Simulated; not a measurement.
# Mn3ZnN, a composed functional: a self-consistent calculation at fixed positions

Program: an electronic-structure code (development build), plane waves with its own PAW datasets. The cell is strained, with displaced atoms. It was generated, and needn't be a real material.

## Input

Lengths are in Å, energies in eV and positions fractional. Keys for the starting density, mixing and convergence are left out.

```yaml
crystal:
  lattice:
    - [3.901897, -0.010258, 0.039702]
    - [-0.010258, 4.010794, 0.024975]
    - [0.039702, 0.024975, 3.902536]
  atoms:
    - { symbol: Mn, position: [0.979539, 0.515861, 0.465661], spin: 4.5 }
    - { symbol: Mn, position: [0.50946, 0.022807, 0.505611], spin: 4.5 }
    - { symbol: Mn, position: [0.499921, 0.520246, 0.985237], spin: 4.5 }
    - { symbol: Zn, position: [0.042079, 0.026183, 0.973787] }
    - { symbol: "N", position: [0.510355, 0.534851, 0.550893] }
kpoints:
  mp_grid: { grid: [5, 5, 5], shift: [0, 0, 0] }
magnetization:
  spin_polarized: true
scf:
  occupations: { method: fermi_dirac, width: 0.1048 }
hamiltonian:
  pseudopotentials: { kind: paw }
  xc:
    exchange: pbe
    correlation: pbe
    exx: { coeff: 0.428, omega: 0.188 }
basis:
  ecutwfc: 420
```

## Result

- Free energy: -15396.5904 eV per cell, -3079.3181 eV per atom (its zero depends on the PAW datasets)
- Energy extrapolated to zero smearing: -15396.5728 eV per cell
- Valence electrons: 62
- k-points at the start of the run: 63
- Spin: collinear
- Total spin moment of the cell: about 3.5 μB

Electrons near each atom are the smooth valence density's integral over a sphere (radii in Å: Mn 1.40, Zn 1.40, N 1.02). The spheres may overlap, only waves up to 11 Å⁻¹ are summed, and the values aren't ionic charges. The spin moments are the program's own, from other spheres that don't overlap.

| Atom | Electrons | Spin moment, μB |
|---|---|---|
| Mn 1 | 14.77 | -3.54 |
| Mn 2 | 14.64 | 3.67 |
| Mn 3 | 15.14 | 3.14 |
| Zn 4 | 11.49 | -0.10 |
| N 5 | 5.38 | -0.07 |

Long-wave Fourier components of the smooth valence density, as its integral over the cell times exp(-iG·r), in electrons:

| h k l | d, Å | Re | Im |
|---|---|---|---|
| 0 1 0 | 4.011 | -6.28 | 0.28 |
| 0 0 1 | 3.902 | -5.88 | 1.84 |
| 1 0 0 | 3.901 | -6.56 | -0.03 |
| 0 1 1 | 2.814 | 1.10 | 1.55 |
| 1 -1 0 | 2.804 | 1.62 | -2.13 |
| 1 1 0 | 2.789 | 0.74 | -3.87 |
| 1 0 1 | 2.787 | 1.77 | -7.30 |
| 0 1 -1 | 2.779 | 0.81 | -2.12 |
| 1 0 -1 | 2.731 | 0.67 | -0.99 |
| 1 1 1 | 2.295 | 29.8 | -0.56 |
| 1 -1 1 | 2.283 | 28.9 | 6.83 |
| 1 -1 -1 | 2.271 | 29.8 | -1.65 |
| 1 1 -1 | 2.244 | 27.9 | -8.79 |
| 0 2 0 | 2.005 | 30.1 | -8.55 |

This state isn't known to be the ground state.
